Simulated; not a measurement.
# Th2Te2O2, r2SCAN with spin-orbit coupling: a self-consistent calculation at fixed positions

Program: an electronic-structure code (development build), plane waves with its own PAW datasets. The cell matches entry 4329801 of the Crystallography Open Database, at 1.046 times its volume per atom.

## Input

Lengths are in Å, energies in eV and positions fractional. Keys for the starting density, mixing and convergence are left out.

```yaml
crystal:
  lattice:
    - [4.178895, 0.0, 0.0]
    - [0.0, 4.178895, 0.0]
    - [0.0, 0.0, 7.641533]
  atoms:
    - { symbol: Th, position: [0.25, 0.25, 0.17116] }
    - { symbol: Th, position: [0.75, 0.75, 0.82884] }
    - { symbol: Te, position: [0.25, 0.25, 0.63421] }
    - { symbol: Te, position: [0.75, 0.75, 0.36579] }
    - { symbol: O, position: [0.75, 0.25, 0.0] }
    - { symbol: O, position: [0.25, 0.75, 0.0] }
kpoints:
  mp_grid: { grid: [4, 4, 3], shift: [0.5, 0.5, 0.5] }
magnetization:
  noncollinear: true
  spin_orbit: true
scf:
  occupations: { method: cold, width: 0.0232 }
hamiltonian:
  pseudopotentials: { kind: paw_fr }
  xc: r2scan
basis:
  ecutwfc: 500
```

## Result

- Free energy: -41542.7904 eV per cell, -6923.7984 eV per atom (its zero depends on the PAW datasets)
- Energy extrapolated to zero smearing: -41542.7904 eV per cell
- Valence electrons: 68
- k-points at the start of the run: 6
- Spin: spinor wavefunctions, with every site's spin moment under 0.01 μB

Electrons near each atom are the smooth valence density's integral over a sphere (radii in Å: Th 1.40, Te 1.40, O 0.95). The spheres may overlap, only waves up to 11 Å⁻¹ are summed, and the values aren't ionic charges.

| Atom | Electrons |
|---|---|
| Th 1 | 8.43 |
| Th 2 | 8.43 |
| Te 3 | 14.27 |
| Te 4 | 14.27 |
| O 5 | 5.73 |
| O 6 | 5.73 |

Long-wave Fourier components of the smooth valence density, as its integral over the cell times exp(-iG·r), in electrons:

| h k l | d, Å | Re | Im |
|---|---|---|---|
| 0 0 1 | 7.641 | 1.37 | 0.00 |
| 0 0 2 | 3.821 | 1.22 | 0.00 |
| 0 1 1 | 3.667 | 7.15 | 0.00 |
| 0 1 -1 | 3.667 | -7.15 | 0.00 |
| 1 0 1 | 3.667 | 7.15 | 0.00 |
| 1 0 -1 | 3.667 | -7.15 | 0.00 |
| 1 1 0 | 2.955 | -16.9 | 0.00 |
| 1 -1 0 | 2.955 | 16.9 | 0.00 |
| 0 1 2 | 2.820 | -23.3 | 0.00 |
| 0 1 -2 | 2.820 | 23.3 | 0.00 |
| 1 0 2 | 2.820 | -23.3 | 0.00 |
| 1 0 -2 | 2.820 | 23.3 | 0.00 |
| 1 1 1 | 2.756 | 17.1 | 0.00 |
| 1 1 -1 | 2.756 | 17.1 | 0.00 |

This state isn't known to be the ground state.
